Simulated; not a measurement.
# O6W2, a composed functional: a self-consistent calculation at fixed positions

Program: an electronic-structure code (development build), plane waves with its own PAW datasets. The cell is strained, with displaced atoms. It was generated, and needn't be a real material.

## Input

Lengths are in Å, energies in eV and positions fractional. Keys for the starting density, mixing and convergence are left out.

```yaml
crystal:
  lattice:
    - [5.66829882, 0.0192252, -0.02307607]
    - [0.0192252, 5.60563344, -0.03368301]
    - [-0.01554874, -0.02269573, 3.80093284]
  atoms:
    - { symbol: O, position: [0.27953454, 0.24946049, 0.48529226] }
    - { symbol: O, position: [0.75366338, 0.74202651, 0.52223126] }
    - { symbol: W, position: [0.26927637, 0.24178934, 0.92832064] }
    - { symbol: W, position: [0.7654215, 0.7345263, 0.10118356] }
    - { symbol: O, position: [0.01189133, 0.00034353, 0.02387641] }
    - { symbol: O, position: [0.50548081, 0.00749793, 0.98907726] }
    - { symbol: O, position: [0.50534504, 0.4810233, 0.02347005] }
    - { symbol: O, position: [0.00289095, 0.50618733, 0.98384756] }
kpoints:
  mp_grid: { grid: [2, 2, 4], shift: [0, 0, 0] }
magnetization:
  spin_polarized: false
scf:
  occupations: { method: gaussian, width: 0.0142 }
hamiltonian:
  pseudopotentials: { kind: paw }
  xc:
    exchange: hjs_pbesol
    correlation: pbesol
    exx: { coeff: 0.314, omega: 0.289 }
basis:
  ecutwfc: 420
```

## Result

The hybrid ran on the mesh above. Its free energy and density were then corrected to a 3×3×5 mesh, by adding the change that a PBEsol run showed between the two meshes.

- Free energy: -23975.7187 eV per cell, -2996.9648 eV per atom (its zero depends on the PAW datasets)
- Valence electrons: 64
- k-points at the start of the run: 12
- Spin: not polarised

Electrons near each atom are the smooth valence density's integral over a sphere (radii in Å: O 0.95, W 1.40). The spheres may overlap, only waves up to 11 Å⁻¹ are summed, and the values aren't ionic charges.

| Atom | Electrons |
|---|---|
| O 1 | 5.92 |
| O 2 | 6.02 |
| W 3 | 13.35 |
| W 4 | 13.40 |
| O 5 | 5.67 |
| O 6 | 5.72 |
| O 7 | 5.73 |
| O 8 | 5.72 |

Long-wave Fourier components of the smooth valence density, as its integral over the cell times exp(-iG·r), in electrons:

| h k l | d, Å | Re | Im |
|---|---|---|---|
| 1 0 0 | 5.668 | -1.17 | -0.07 |
| 0 1 0 | 5.605 | -0.68 | -0.83 |
| 1 1 0 | 3.999 | -27.9 | 2.19 |
| 1 -1 0 | 3.972 | 27.5 | -6.01 |
| 0 0 1 | 3.801 | 24.9 | -1.78 |
| 1 0 -1 | 3.169 | -6.08 | -0.20 |
| 0 1 -1 | 3.163 | -6.49 | -1.66 |
| 1 0 1 | 3.145 | 7.01 | -1.42 |
| 0 1 1 | 3.128 | 6.47 | -0.84 |
| 2 0 0 | 2.834 | -3.88 | 3.33 |
| 0 2 0 | 2.803 | -4.32 | -2.20 |
| 1 1 -1 | 2.775 | -2.37 | 1.52 |
| 1 -1 1 | 2.750 | 1.75 | -4.78 |
| 1 -1 -1 | 2.742 | 2.52 | 0.71 |

This state isn't known to be the ground state.
